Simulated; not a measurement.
# H8Yb4, PBE: a self-consistent calculation at fixed positions

Program: an electronic-structure code (development build), plane waves with its own PAW datasets. The cell is strained, with displaced atoms. It was generated, and needn't be a real material.

## Input

Lengths are in Å, energies in eV and positions fractional. Keys for the starting density, mixing and convergence are left out.

```yaml
crystal:
  lattice:
    - [5.932272, 0.039482, -0.082714]
    - [0.023958, 3.565107, -0.006571]
    - [-0.095469, -0.012498, 6.838341]
  atoms:
    - { symbol: H, position: [0.987982, 0.184181, 0.667847] }
    - { symbol: H, position: [0.49794, 0.76368, 0.195287] }
    - { symbol: H, position: [0.504826, 0.217255, 0.852878] }
    - { symbol: H, position: [0.049654, 0.765332, 0.33552] }
    - { symbol: H, position: [0.344709, 0.202332, 0.435872] }
    - { symbol: H, position: [0.125237, 0.822922, 0.921664] }
    - { symbol: H, position: [0.889836, 0.184243, 0.034274] }
    - { symbol: H, position: [0.634053, 0.754975, 0.530379] }
    - { symbol: Yb, position: [0.233481, 0.284156, 0.106306] }
    - { symbol: Yb, position: [0.221285, 0.73484, 0.599555] }
    - { symbol: Yb, position: [0.691002, 0.187876, 0.409599] }
    - { symbol: Yb, position: [0.753681, 0.78422, 0.894609] }
kpoints:
  mp_grid: { grid: [3, 5, 3], shift: [0.0, 0.5, 0.5] }
magnetization:
  spin_polarized: false
scf:
  occupations: { method: fermi_dirac }
  lower_state_search: "off"
hamiltonian:
  pseudopotentials: { kind: paw }
  xc: pbe
basis:
  ecutwfc: 420
```

## Result

- Free energy: -55312.1142 eV per cell, -4609.3429 eV per atom (its zero depends on the PAW datasets)
- Energy extrapolated to zero smearing: -55312.0283 eV per cell
- Valence electrons: 104
- k-points at the start of the run: 23
- Spin: not polarised

Electrons near each atom are the smooth valence density's integral over a sphere (radii in Å: H 0.66, Yb 1.40). The spheres may overlap, only waves up to 11 Å⁻¹ are summed, and the values aren't ionic charges.

| Atom | Electrons |
|---|---|
| H 1 | 0.64 |
| H 2 | 0.63 |
| H 3 | 0.64 |
| H 4 | 0.64 |
| H 5 | 0.71 |
| H 6 | 0.69 |
| H 7 | 0.72 |
| H 8 | 0.73 |
| Yb 9 | 22.07 |
| Yb 10 | 22.12 |
| Yb 11 | 22.19 |
| Yb 12 | 22.13 |

Long-wave Fourier components of the smooth valence density, as its integral over the cell times exp(-iG·r), in electrons:

| h k l | d, Å | Re | Im |
|---|---|---|---|
| 0 0 1 | 6.836 | -1.87 | 0.85 |
| 1 0 0 | 5.930 | -0.99 | -1.35 |
| 1 0 -1 | 4.543 | 9.16 | -4.84 |
| 1 0 1 | 4.419 | 2.34 | 5.89 |
| 0 1 0 | 3.565 | 6.86 | 1.38 |
| 0 0 2 | 3.418 | 22.5 | 0.17 |
| 0 1 -1 | 3.165 | 33.3 | -1.23 |
| 0 1 1 | 3.156 | -40.9 | -0.53 |
| 1 1 0 | 3.073 | -4.08 | 21.5 |
| 1 -1 0 | 3.038 | -0.68 | 7.20 |
| 1 0 -2 | 2.998 | 58.6 | 11.6 |
| 2 0 0 | 2.965 | -57.1 | -19.9 |
| 1 0 2 | 2.926 | -59.8 | -7.65 |
| 1 1 -1 | 2.821 | -46.5 | -11.5 |

This state isn't known to be the ground state.
